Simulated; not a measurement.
# Rb4Ag2S8Ta2, a composed functional: a self-consistent calculation at fixed positions

Program: an electronic-structure code (development build), plane waves with its own PAW datasets. The cell is a slab in vacuum. It was generated, and needn't be a real material.

## Input

Lengths are in Å, energies in eV and positions fractional. Keys for the starting density, mixing and convergence are left out.

```yaml
crystal:
  lattice:
    - [7.581266, 0.0, 0.0]
    - [1.019571, -12.251159, 0.0]
    - [0.0, 0.0, 21.29164901]
  atoms:
    - { symbol: Rb, position: [0.566403, 0.047581, 0.51135082] }
    - { symbol: Rb, position: [0.694405, 0.386181, 0.42116336] }
    - { symbol: Rb, position: [0.089988, 0.845847, 0.48960131] }
    - { symbol: Rb, position: [0.999223, 0.52748, 0.57453489] }
    - { symbol: Ag, position: [0.484944, 0.648888, 0.60078245] }
    - { symbol: Ag, position: [0.187653, 0.244197, 0.40221569] }
    - { symbol: S, position: [0.978319, 0.109889, 0.43164259] }
    - { symbol: S, position: [0.168515, 0.058679, 0.59342551] }
    - { symbol: S, position: [0.277967, 0.327044, 0.51622888] }
    - { symbol: S, position: [0.814487, 0.285086, 0.56424776] }
    - { symbol: S, position: [0.730009, 0.799328, 0.55954335] }
    - { symbol: S, position: [0.523775, 0.857858, 0.39921755] }
    - { symbol: S, position: [0.406581, 0.588347, 0.47207972] }
    - { symbol: S, position: [0.88873, 0.621159, 0.43520194] }
    - { symbol: Ta, position: [0.638169, 0.709674, 0.47163512] }
    - { symbol: Ta, position: [0.051835, 0.171911, 0.52769462] }
kpoints:
  mp_grid: { grid: [3, 2, 1], shift: [0.5, 0.5, 0.0] }
magnetization:
  spin_polarized: false
scf:
  occupations: { method: fermi_dirac }
  lower_state_search: "off"
hamiltonian:
  pseudopotentials: { kind: paw }
  xc: { exchange: b88, correlation: none }
efield:
  axis: 3
  dipole_correction: true
  amplitude: -0.058
basis:
  ecutwfc: 420
```

## Result

- Free energy: -54822.5482 eV per cell, -3426.4093 eV per atom (its zero depends on the PAW datasets)
- Energy extrapolated to zero smearing: -54822.4884 eV per cell
- Valence electrons: 148
- k-points at the start of the run: 3
- Spin: not polarised

Electrons near each atom are the smooth valence density's integral over a sphere (radii in Å: Rb 1.40, Ag 1.40, S 1.32, Ta 1.40). The spheres may overlap, only waves up to 11 Å⁻¹ are summed, and the values aren't ionic charges.

| Atom | Electrons |
|---|---|
| Rb 1 | 7.43 |
| Rb 2 | 7.43 |
| Rb 3 | 7.44 |
| Rb 4 | 7.43 |
| Ag 5 | 17.78 |
| Ag 6 | 17.89 |
| S 7 | 5.43 |
| S 8 | 5.51 |
| S 9 | 5.12 |
| S 10 | 5.32 |
| S 11 | 5.34 |
| S 12 | 5.16 |
| S 13 | 5.22 |
| S 14 | 5.39 |
| Ta 15 | 11.25 |
| Ta 16 | 11.45 |

Long-wave Fourier components of the smooth valence density, as the integral over the cell of the density times exp(-iG·r), in electrons:

| h k l | d, Å | Re | Im |
|---|---|---|---|
| 0 0 1 | 21.292 | -132 | -0.89 |
| 0 1 0 | 12.251 | -6.93 | -1.57 |
| 0 0 2 | 10.646 | 90.7 | 1.47 |
| 0 1 1 | 10.619 | -7.24 | -3.15 |
| 0 1 -1 | 10.619 | 17.5 | 5.47 |
| 0 1 2 | 8.036 | 18.1 | 6.13 |
| 0 1 -2 | 8.036 | -18.8 | -6.00 |
| 1 0 0 | 7.555 | -0.12 | -4.29 |
| 1 0 1 | 7.120 | -3.65 | -2.83 |
| 1 0 -1 | 7.120 | 1.40 | 7.78 |
| 0 0 3 | 7.097 | -39.9 | -1.56 |
| 1 1 0 | 6.683 | -12.1 | -44.3 |
| 1 1 1 | 6.376 | 12.3 | 49.0 |
| 1 1 -1 | 6.376 | 8.88 | 26.0 |

This state isn't known to be the ground state.
